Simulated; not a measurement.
# Ni4Si4, a composed functional: a self-consistent calculation at fixed positions

Program: an electronic-structure code (development build), plane waves with its own PAW datasets. The cell matches entry 1532040 of the Crystallography Open Database, at 1.004 times its volume per atom.

## Input

Lengths are in Å, energies in eV and positions fractional. Keys for the starting density, mixing and convergence are left out.

```yaml
crystal:
  lattice:
    - [5.18254, 0.0, 0.0]
    - [0.0, 3.336826, 0.0]
    - [0.0, 0.0, 5.617355]
  atoms:
    - { symbol: Ni, position: [0.00785, 0.25, 0.18731] }
    - { symbol: Ni, position: [0.49215, 0.75, 0.68731] }
    - { symbol: Ni, position: [0.50785, 0.25, 0.31269] }
    - { symbol: Ni, position: [0.99215, 0.75, 0.81269] }
    - { symbol: Si, position: [0.32152, 0.75, 0.08166] }
    - { symbol: Si, position: [0.17848, 0.25, 0.58166] }
    - { symbol: Si, position: [0.82152, 0.75, 0.41834] }
    - { symbol: Si, position: [0.67848, 0.25, 0.91834] }
kpoints:
  mp_grid: { grid: [4, 5, 3], shift: [0.0, 0.5, 0.5] }
magnetization:
  spin_polarized: false
scf:
  occupations: { method: fermi_dirac, width: 0.0404 }
  lower_state_search: "off"
hamiltonian:
  pseudopotentials: { kind: paw }
  xc: { exchange: { b88: 0.8, rpbe: 0.2 }, correlation: lyp }
basis:
  ecutwfc: 420
```

## Result

- Free energy: -25950.9201 eV per cell, -3243.8650 eV per atom (its zero depends on the PAW datasets)
- Energy extrapolated to zero smearing: -25950.9141 eV per cell
- Valence electrons: 88
- k-points at the start of the run: 18
- Spin: not polarised

Electrons near each atom are the smooth valence density's integral over a sphere (radii in Å: Ni 1.38, Si 1.40). The spheres may overlap, only waves up to 11 Å⁻¹ are summed, and the values aren't ionic charges.

| Atom | Electrons |
|---|---|
| Ni 1 | 18.25 |
| Ni 2 | 18.25 |
| Ni 3 | 18.25 |
| Ni 4 | 18.25 |
| Si 5 | 3.72 |
| Si 6 | 3.72 |
| Si 7 | 3.72 |
| Si 8 | 3.72 |

Long-wave Fourier components of the smooth valence density, as its integral over the cell times exp(-iG·r), in electrons:

| h k l | d, Å | Re | Im |
|---|---|---|---|
| 1 0 1 | 3.809 | 20.3 | 0.00 |
| 1 0 -1 | 3.809 | 20.3 | 0.00 |
| 0 1 1 | 2.869 | -47.5 | 0.00 |
| 0 1 -1 | 2.869 | 47.5 | 0.00 |
| 0 0 2 | 2.809 | -35.5 | 0.00 |
| 2 0 0 | 2.591 | 48.6 | 0.00 |
| 1 1 1 | 2.510 | 0.87 | 0.00 |
| 1 1 -1 | 2.510 | 0.87 | 0.00 |
| 1 -1 1 | 2.510 | -0.87 | 0.00 |
| 1 -1 -1 | 2.510 | -0.87 | 0.00 |
| 1 0 2 | 2.469 | -3.27 | 0.00 |
| 1 0 -2 | 2.469 | 3.27 | 0.00 |
| 2 0 1 | 2.353 | -3.64 | 0.00 |
| 2 0 -1 | 2.353 | 3.64 | 0.00 |

This state isn't known to be the ground state.
